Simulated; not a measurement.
# V2N8Sm2, PBE: a self-consistent calculation at fixed positions

Program: an electronic-structure code (development build), plane waves with its own PAW datasets. The cell is disordered. It was generated, and needn't be a real material.

## Input

Lengths are in Å, energies in eV and positions fractional. Keys for the starting density, mixing and convergence are left out.

```yaml
crystal:
  lattice:
    - [5.169593, 1.065919, -1.135807]
    - [-0.585408, 5.632547, 0.331239]
    - [-0.289015, 0.030245, 5.885949]
  atoms:
    - { symbol: V, position: [0.891056, 0.637163, 0.309361] }
    - { symbol: V, position: [0.506358, 0.037531, 0.223088] }
    - { symbol: "N", position: [0.730329, 0.721705, 0.653822] }
    - { symbol: "N", position: [0.738013, 0.491821, 0.911788] }
    - { symbol: "N", position: [0.49172, 0.641988, 0.030298] }
    - { symbol: "N", position: [0.149265, 0.5987, 0.995908] }
    - { symbol: "N", position: [0.39986, 0.514891, 0.2819] }
    - { symbol: "N", position: [0.885853, 0.223197, 0.332112] }
    - { symbol: "N", position: [0.228814, 0.908925, 0.445461] }
    - { symbol: "N", position: [0.303027, 0.838522, 0.777031] }
    - { symbol: Sm, position: [0.928549, 0.04085, 0.936416] }
    - { symbol: Sm, position: [0.33046, 0.306689, 0.666016] }
kpoints:
  mp_grid: { grid: [4, 3, 3], shift: [0.0, 0.5, 0.5] }
magnetization:
  spin_polarized: false
scf:
  occupations: { method: fermi_dirac, width: 0.0141 }
  lower_state_search: "off"
hamiltonian:
  pseudopotentials: { kind: paw }
  xc: pbe
total_charge: 2
basis:
  ecutwfc: 420
```

## Result

- Free energy: -25376.5866 eV per cell, -2114.7156 eV per atom (its zero depends on the PAW datasets)
- Energy extrapolated to zero smearing: -25376.5741 eV per cell
- Valence electrons: 96
- k-points at the start of the run: 19
- Spin: not polarised

Electrons near each atom are the smooth valence density's integral over a sphere (radii in Å: V 1.40, N 1.02, Sm 1.40). The spheres may overlap, only waves up to 11 Å⁻¹ are summed, and the values aren't ionic charges.

| Atom | Electrons |
|---|---|
| V 1 | 11.53 |
| V 2 | 11.52 |
| N 3 | 4.27 |
| N 4 | 4.38 |
| N 5 | 4.50 |
| N 6 | 4.36 |
| N 7 | 4.37 |
| N 8 | 4.36 |
| N 9 | 4.33 |
| N 10 | 4.36 |
| Sm 11 | 13.52 |
| Sm 12 | 13.48 |

Long-wave Fourier components of the smooth valence density, as its integral over the cell times exp(-iG·r), in electrons:

| h k l | d, Å | Re | Im |
|---|---|---|---|
| 0 0 1 | 5.672 | 6.60 | -5.26 |
| 0 1 0 | 5.627 | 2.47 | 2.82 |
| 1 0 0 | 5.190 | -0.76 | -1.29 |
| 1 0 -1 | 4.458 | -5.53 | 6.27 |
| 0 1 1 | 4.196 | 11.2 | 2.05 |
| 1 1 0 | 4.035 | -4.65 | 4.08 |
| 0 1 -1 | 3.820 | -1.38 | 3.34 |
| 1 -1 0 | 3.628 | 6.49 | -4.35 |
| 1 1 -1 | 3.525 | 14.2 | -8.48 |
| 1 -1 -1 | 3.465 | 2.16 | -7.36 |
| 1 0 1 | 3.408 | 12.4 | 7.14 |
| 1 1 1 | 3.093 | 13.8 | 6.98 |
| 0 0 2 | 2.836 | -10.3 | 7.46 |
| 1 0 -2 | 2.821 | 21.1 | -16.9 |

This state isn't known to be the ground state.
